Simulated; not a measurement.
# VF6Cs2Tl, r2SCAN +U: a self-consistent calculation at fixed positions

Program: an electronic-structure code (development build), plane waves with its own PAW datasets. The cell is a slab in vacuum. It was generated, and needn't be a real material.

## Input

Lengths are in Å, energies in eV and positions fractional. Keys for the starting density, mixing and convergence are left out.

```yaml
crystal:
  lattice:
    - [6.43895, 0.0, 0.0]
    - [3.237886, -5.437166, 0.0]
    - [0.0, 0.0, 21.16582679]
  atoms:
    - { symbol: V, position: [0.344929, 0.247353, 0.59840926], spin: 2.0 }
    - { symbol: F, position: [0.252489, 0.805632, 0.40780855] }
    - { symbol: F, position: [0.848312, 0.232827, 0.40197874] }
    - { symbol: F, position: [0.033986, 0.403035, 0.54764341] }
    - { symbol: F, position: [0.452624, 0.009422, 0.5483149] }
    - { symbol: F, position: [0.476842, 0.413038, 0.54758702] }
    - { symbol: F, position: [0.831568, 0.81908, 0.40159074] }
    - { symbol: Cs, position: [0.31492, 0.296477, 0.41986293] }
    - { symbol: Cs, position: [0.988839, 0.936041, 0.54039469] }
    - { symbol: Tl, position: [0.634156, 0.631956, 0.47067239] }
kpoints:
  mp_grid: { grid: [3, 4, 1], shift: [0.0, 0.0, 0.0] }
magnetization:
  spin_polarized: true
scf:
  occupations: { method: fermi_dirac }
  lower_state_search: "off"
hamiltonian:
  pseudopotentials: { kind: paw }
  xc: r2scan
  hubbard:
    projectors: all-electron-ortho-atomic
    sites: [{ species: V, l: d, u_eff: 1.39 }]
efield:
  axis: 3
  dipole_correction: true
basis:
  ecutwfc: 500
```

## Result

- Free energy: -30608.0206 eV per cell, -3060.8021 eV per atom (its zero depends on the PAW datasets)
- Energy extrapolated to zero smearing: -30607.9969 eV per cell
- Valence electrons: 86
- k-points at the start of the run: 7
- Spin: collinear
- Total spin moment of the cell: about 4.0 μB

Electrons near each atom are the smooth valence density's integral over a sphere (radii in Å: V 1.40, F 0.96, Cs 1.40, Tl 1.40). The spheres may overlap, only waves up to 11 Å⁻¹ are summed, and the values aren't ionic charges. The spin moments are the program's own, from other spheres that don't overlap.

| Atom | Electrons | Spin moment, μB |
|---|---|---|
| V 1 | 12.87 | 1.69 |
| F 2 | 6.58 | 0.22 |
| F 3 | 6.55 | 0.29 |
| F 4 | 6.70 | 0.01 |
| F 5 | 6.84 | 0.02 |
| F 6 | 6.72 | 0.01 |
| F 7 | 6.56 | 0.27 |
| Cs 8 | 6.68 | 0.00 |
| Cs 9 | 6.67 | 0.00 |
| Tl 10 | 11.08 | 0.09 |

Eigenvalues of the Hubbard occupation matrices (spin up; spin down):

- V 1 3d: 0.12 0.18 0.80 0.98 1.00; 0.04 0.06 0.06 0.09 0.14

Long-wave Fourier components of the smooth valence density, as its integral over the cell times exp(-iG·r), in electrons:

| h k l | d, Å | Re | Im |
|---|---|---|---|
| 0 0 1 | 21.166 | -76.4 | -2.90 |
| 0 0 2 | 10.583 | 51.2 | 3.62 |
| 0 0 3 | 7.055 | -19.7 | -0.90 |
| 1 1 0 | 5.549 | -8.68 | 2.30 |
| 1 0 0 | 5.532 | -8.63 | -6.20 |
| 0 1 0 | 5.437 | -1.69 | -8.71 |
| 1 1 1 | 5.367 | 3.38 | -9.01 |
| 1 1 -1 | 5.367 | 11.7 | 7.52 |
| 1 0 1 | 5.353 | 16.2 | -0.90 |
| 1 0 -1 | 5.353 | 0.29 | 10.4 |
| 0 0 4 | 5.292 | -7.99 | -4.92 |
| 0 1 1 | 5.266 | 12.1 | 5.63 |
| 0 1 -1 | 5.266 | -7.27 | 7.78 |
| 1 1 2 | 4.914 | 2.62 | 10.3 |

This state isn't known to be the ground state.
